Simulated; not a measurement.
# Ti2Ge2Er2, r2SCAN: a self-consistent calculation at fixed positions

Program: an electronic-structure code (development build), plane waves with its own PAW datasets. The cell matches entry 1532022 of the Crystallography Open Database, at 1.043 times its volume per atom.

## Input

Lengths are in Å, energies in eV and positions fractional. Keys for the starting density, mixing and convergence are left out.

```yaml
crystal:
  lattice:
    - [4.067783, 0.0, 0.0]
    - [0.0, 4.067783, 0.0]
    - [0.0, 0.0, 7.650268]
  atoms:
    - { symbol: Ti, position: [0.75, 0.25, 0.0] }
    - { symbol: Ti, position: [0.25, 0.75, 0.0] }
    - { symbol: Ge, position: [0.25, 0.25, 0.2491] }
    - { symbol: Ge, position: [0.75, 0.75, 0.7509] }
    - { symbol: Er, position: [0.25, 0.25, 0.6569] }
    - { symbol: Er, position: [0.75, 0.75, 0.3431] }
kpoints:
  mp_grid: { grid: [5, 5, 3], shift: [0.5, 0.5, 0.5] }
magnetization:
  spin_polarized: false
scf:
  occupations: { method: fermi_dirac }
  lower_state_search: standard
hamiltonian:
  pseudopotentials: { kind: paw }
  xc: r2scan
basis:
  ecutwfc: 500
```

## Result

- Free energy: -37812.0926 eV per cell, -6302.0154 eV per atom (its zero depends on the PAW datasets)
- Energy extrapolated to zero smearing: -37811.6562 eV per cell
- Valence electrons: 96
- k-points at the start of the run: 38 (the crystal's symmetry wasn't imposed)
- Spin: not polarised

Electrons near each atom are the smooth valence density's integral over a sphere (radii in Å: Ti 1.40, Ge 1.40, Er 1.40). The spheres may overlap, only waves up to 11 Å⁻¹ are summed, and the values aren't ionic charges.

| Atom | Electrons |
|---|---|
| Ti 1 | 10.77 |
| Ti 2 | 10.77 |
| Ge 3 | 13.17 |
| Ge 4 | 13.17 |
| Er 5 | 19.97 |
| Er 6 | 19.97 |

Long-wave Fourier components of the smooth valence density, as its integral over the cell times exp(-iG·r), in electrons:

| h k l | d, Å | Re | Im |
|---|---|---|---|
| 0 0 1 | 7.650 | -0.28 | 0.00 |
| 0 0 2 | 3.825 | -18.0 | 0.00 |
| 0 1 1 | 3.592 | 5.47 | 0.00 |
| 0 1 -1 | 3.592 | -5.47 | 0.00 |
| 1 0 1 | 3.592 | 5.46 | 0.00 |
| 1 0 -1 | 3.592 | -5.47 | 0.00 |
| 1 1 0 | 2.876 | -33.4 | 0.00 |
| 1 -1 0 | 2.876 | 33.4 | 0.00 |
| 0 1 2 | 2.787 | -25.5 | 0.00 |
| 0 1 -2 | 2.787 | 25.5 | 0.00 |
| 1 0 2 | 2.787 | -25.5 | 0.00 |
| 1 0 -2 | 2.787 | 25.5 | 0.00 |
| 1 1 1 | 2.692 | 28.0 | 0.00 |
| 1 1 -1 | 2.692 | 28.0 | 0.00 |

This state isn't known to be the ground state.
